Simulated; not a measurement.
# O6Tl6F2C2Sb, PBEsol: a self-consistent calculation at fixed positions

Program: an electronic-structure code (development build), plane waves with its own PAW datasets. The cell is a crystal's, with a point defect. It was generated, and needn't be a real material.

## Input

Lengths are in Å, energies in eV and positions fractional. Keys for the starting density, mixing and convergence are left out.

```yaml
crystal:
  lattice:
    - [3.902627, 6.575785, 0.07309]
    - [-3.805649, 6.580902, 0.045471]
    - [0.022319, 0.055907, 6.355041]
  atoms:
    - { symbol: O, position: [0.663752, 0.510252, 0.265028] }
    - { symbol: O, position: [0.325518, 0.491715, 0.758456] }
    - { symbol: O, position: [0.820832, 0.171189, 0.249826] }
    - { symbol: O, position: [0.176258, 0.83802, 0.73942] }
    - { symbol: O, position: [0.016063, 0.305743, 0.253816] }
    - { symbol: O, position: [0.979154, 0.697911, 0.743275] }
    - { symbol: Tl, position: [0.247373, 0.915682, 0.259942] }
    - { symbol: Tl, position: [0.755296, 0.094242, 0.746875] }
    - { symbol: Tl, position: [0.851652, 0.726161, 0.255732] }
    - { symbol: Tl, position: [0.164599, 0.247548, 0.774239] }
    - { symbol: F, position: [0.49922, 0.990634, 0.998942] }
    - { symbol: F, position: [0.505562, 0.002587, 0.511507] }
    - { symbol: C, position: [0.851165, 0.309207, 0.256245] }
    - { symbol: C, position: [0.163937, 0.666037, 0.744045] }
    - { symbol: Tl, position: [0.407225, 0.338297, 0.245594] }
    - { symbol: Tl, position: [0.602461, 0.65664, 0.764947] }
    - { symbol: Sb, position: [0.025682, 0.039391, 0.924513] }
kpoints:
  mp_grid: { grid: [3, 3, 3], shift: [0.0, 0.0, 0.5] }
magnetization:
  spin_polarized: false
scf:
  occupations: { method: fermi_dirac }
  lower_state_search: "off"
hamiltonian:
  pseudopotentials: { kind: paw }
  xc: pbesol
basis:
  ecutwfc: 420
```

## Result

- Free energy: -79631.0572 eV per cell, -4684.1798 eV per atom (its zero depends on the PAW datasets)
- Energy extrapolated to zero smearing: -79630.9847 eV per cell
- Valence electrons: 151
- k-points at the start of the run: 14
- Spin: not polarised

Electrons near each atom are the smooth valence density's integral over a sphere (radii in Å: O 0.95, Tl 1.40, F 0.96, C 1.06, Sb 1.40). The spheres may overlap, only waves up to 11 Å⁻¹ are summed, and the values aren't ionic charges.

| Atom | Electrons |
|---|---|
| O 1 | 5.62 |
| O 2 | 5.84 |
| O 3 | 6.08 |
| O 4 | 6.02 |
| O 5 | 5.95 |
| O 6 | 5.84 |
| Tl 7 | 11.28 |
| Tl 8 | 11.52 |
| Tl 9 | 11.11 |
| Tl 10 | 11.34 |
| F 11 | 6.60 |
| F 12 | 6.58 |
| C 13 | 6.03 |
| C 14 | 5.57 |
| Tl 15 | 11.10 |
| Tl 16 | 11.10 |
| Sb 17 | 14.18 |

Long-wave Fourier components of the smooth valence density, as its integral over the cell times exp(-iG·r), in electrons:

| h k l | d, Å | Re | Im |
|---|---|---|---|
| 1 0 0 | 6.670 | 8.60 | -2.07 |
| 0 1 0 | 6.631 | 19.1 | -4.14 |
| 1 1 0 | 6.578 | 5.27 | -6.41 |
| 0 0 1 | 6.354 | 12.0 | 6.18 |
| 1 0 1 | 4.636 | 18.3 | 1.52 |
| 1 1 1 | 4.611 | -1.06 | -0.89 |
| 0 1 1 | 4.595 | -0.22 | 2.64 |
| 0 1 -1 | 4.581 | 18.3 | -10.5 |
| 1 0 -1 | 4.566 | 0.46 | -7.45 |
| 1 1 -1 | 4.530 | 16.3 | -9.77 |
| 1 -1 0 | 3.854 | 11.7 | -0.80 |
| 2 1 0 | 3.822 | 11.3 | -4.95 |
| 1 2 0 | 3.801 | 8.65 | -9.42 |
| 2 0 0 | 3.335 | 1.55 | -2.78 |

This state isn't known to be the ground state.
